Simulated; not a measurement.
# S4Cs2Fe2, a composed functional: a self-consistent calculation at fixed positions

Program: an electronic-structure code (development build), plane waves with its own PAW datasets. The cell is strained, with displaced atoms. It was generated, and needn't be a real material.

## Input

Lengths are in Å, energies in eV and positions fractional. Keys for the starting density, mixing and convergence are left out.

```yaml
crystal:
  lattice:
    - [-0.050495, 0.109486, 5.367516]
    - [6.941565, 0.108077, -0.066426]
    - [3.586372, 6.0779, -2.596577]
  atoms:
    - { symbol: S, position: [0.054222, 0.231612, 0.010534] }
    - { symbol: S, position: [0.018243, 0.75524, 0.99346] }
    - { symbol: Cs, position: [0.327411, 0.654621, 0.650204] }
    - { symbol: Cs, position: [0.657851, 0.353541, 0.331007] }
    - { symbol: Fe, position: [0.221801, 0.96403, 0.005018] }
    - { symbol: Fe, position: [0.756124, 0.992306, 0.019057] }
    - { symbol: S, position: [0.646421, 0.851021, 0.304794] }
    - { symbol: S, position: [0.357917, 0.158873, 0.691534] }
kpoints:
  mp_grid: { grid: [4, 3, 3], shift: [0.5, 0.0, 0.0] }
magnetization:
  spin_polarized: false
scf:
  occupations: { method: fermi_dirac, width: 0.0365 }
  lower_state_search: "off"
hamiltonian:
  pseudopotentials: { kind: paw }
  xc: { exchange: { rpbe: 0.23, slater: 0.77 }, correlation: lda }
basis:
  ecutwfc: 420
```

## Result

- Free energy: -23533.5208 eV per cell, -2941.6901 eV per atom (its zero depends on the PAW datasets)
- Energy extrapolated to zero smearing: -23533.5061 eV per cell
- Valence electrons: 74
- k-points at the start of the run: 18
- Spin: not polarised

Electrons near each atom are the smooth valence density's integral over a sphere (radii in Å: S 1.32, Cs 1.40, Fe 1.40). The spheres may overlap, only waves up to 11 Å⁻¹ are summed, and the values aren't ionic charges.

| Atom | Electrons |
|---|---|
| S 1 | 5.37 |
| S 2 | 5.87 |
| Cs 3 | 6.69 |
| Cs 4 | 6.69 |
| Fe 5 | 16.61 |
| Fe 6 | 15.88 |
| S 7 | 5.34 |
| S 8 | 5.22 |

Long-wave Fourier components of the smooth valence density, as its integral over the cell times exp(-iG·r), in electrons:

| h k l | d, Å | Re | Im |
|---|---|---|---|
| 0 1 1 | 6.107 | 29.9 | 1.48 |
| 0 0 1 | 6.073 | 28.2 | -2.77 |
| 0 1 0 | 5.946 | 27.3 | 3.93 |
| 1 0 0 | 4.982 | 0.21 | -2.02 |
| 1 0 -1 | 4.834 | 0.56 | -1.39 |
| 1 -1 -1 | 4.285 | 2.22 | -0.14 |
| 1 1 0 | 4.203 | 6.66 | 1.58 |
| 0 1 2 | 3.545 | 25.5 | 0.44 |
| 1 1 1 | 3.541 | 2.42 | 0.41 |
| 1 -1 0 | 3.523 | 0.50 | -0.56 |
| 1 -1 -2 | 3.479 | -3.69 | -0.06 |
| 0 2 1 | 3.469 | 30.8 | 4.09 |
| 0 1 -1 | 3.450 | 26.0 | 4.88 |
| 1 1 -1 | 3.377 | 2.86 | 1.00 |

This state isn't known to be the ground state.
